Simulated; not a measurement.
# BaCd4P3, a composed functional: a self-consistent calculation at fixed positions

Program: an electronic-structure code (development build), plane waves with its own PAW datasets. The cell is a known structure type with other elements put in, then strained and with its atoms displaced. It was generated, and needn't be a real material.

## Input

Lengths are in Å, energies in eV and positions fractional. Keys for the starting density, mixing and convergence are left out.

```yaml
crystal:
  lattice:
    - [4.473816, -0.007672, 0.003311]
    - [-2.243552, 3.898678, -0.013448]
    - [-2.230152, 1.265228, 12.324738]
  atoms:
    - { symbol: Ba, position: [0.547961, 0.540106, 0.492308] }
    - { symbol: Cd, position: [0.077193, 0.86803, 0.27267] }
    - { symbol: Cd, position: [0.965017, 0.159838, 0.734507] }
    - { symbol: Cd, position: [0.266278, 0.695462, 0.909515] }
    - { symbol: Cd, position: [0.663597, 0.308463, 0.088109] }
    - { symbol: P, position: [0.218783, 0.770997, 0.690937] }
    - { symbol: P, position: [0.717227, 0.206007, 0.316431] }
    - { symbol: P, position: [0.014733, 0.984198, 0.001889] }
kpoints:
  mp_grid: { grid: [5, 5, 2], shift: [0.0, 0.0, 0.0] }
magnetization:
  spin_polarized: false
scf:
  occupations: { method: gaussian, width: 0.2803 }
  lower_state_search: "off"
hamiltonian:
  pseudopotentials: { kind: paw }
  xc: { exchange: { pbe: 0.69, slater: 0.31 }, correlation: pbe }
basis:
  ecutwfc: 420
```

## Result

- Free energy: -40884.4694 eV per cell, -5110.5587 eV per atom (its zero depends on the PAW datasets)
- Energy extrapolated to zero smearing: -40884.4195 eV per cell
- Valence electrons: 105
- k-points at the start of the run: 26
- Spin: not polarised

Electrons near each atom are the smooth valence density's integral over a sphere (radii in Å: Ba 1.40, Cd 1.40, P 1.39). The spheres may overlap, only waves up to 11 Å⁻¹ are summed, and the values aren't ionic charges.

| Atom | Electrons |
|---|---|
| Ba 1 | 7.35 |
| Cd 2 | 18.74 |
| Cd 3 | 18.75 |
| Cd 4 | 18.68 |
| Cd 5 | 18.66 |
| P 6 | 4.43 |
| P 7 | 4.42 |
| P 8 | 4.30 |

Long-wave Fourier components of the smooth valence density, as its integral over the cell times exp(-iG·r), in electrons:

| h k l | d, Å | Re | Im |
|---|---|---|---|
| 0 0 1 | 12.330 | 20.2 | -0.06 |
| 0 0 2 | 6.165 | -13.6 | 2.68 |
| 0 0 3 | 4.110 | 10.9 | -2.14 |
| 0 1 0 | 3.876 | 7.02 | 0.11 |
| 1 -1 -1 | 3.862 | 17.2 | -2.73 |
| 1 0 0 | 3.852 | 17.1 | -4.73 |
| 0 1 1 | 3.807 | -0.47 | -3.32 |
| 1 -1 0 | 3.805 | -12.0 | -7.38 |
| 1 0 -1 | 3.793 | -13.8 | -8.81 |
| 0 1 -1 | 3.597 | -8.64 | 0.88 |
| 1 -1 -2 | 3.576 | 2.13 | 1.09 |
| 1 0 1 | 3.571 | 4.73 | 3.08 |
| 1 -1 1 | 3.446 | -56.2 | -5.16 |
| 0 1 2 | 3.438 | -50.9 | 3.84 |

This state isn't known to be the ground state.
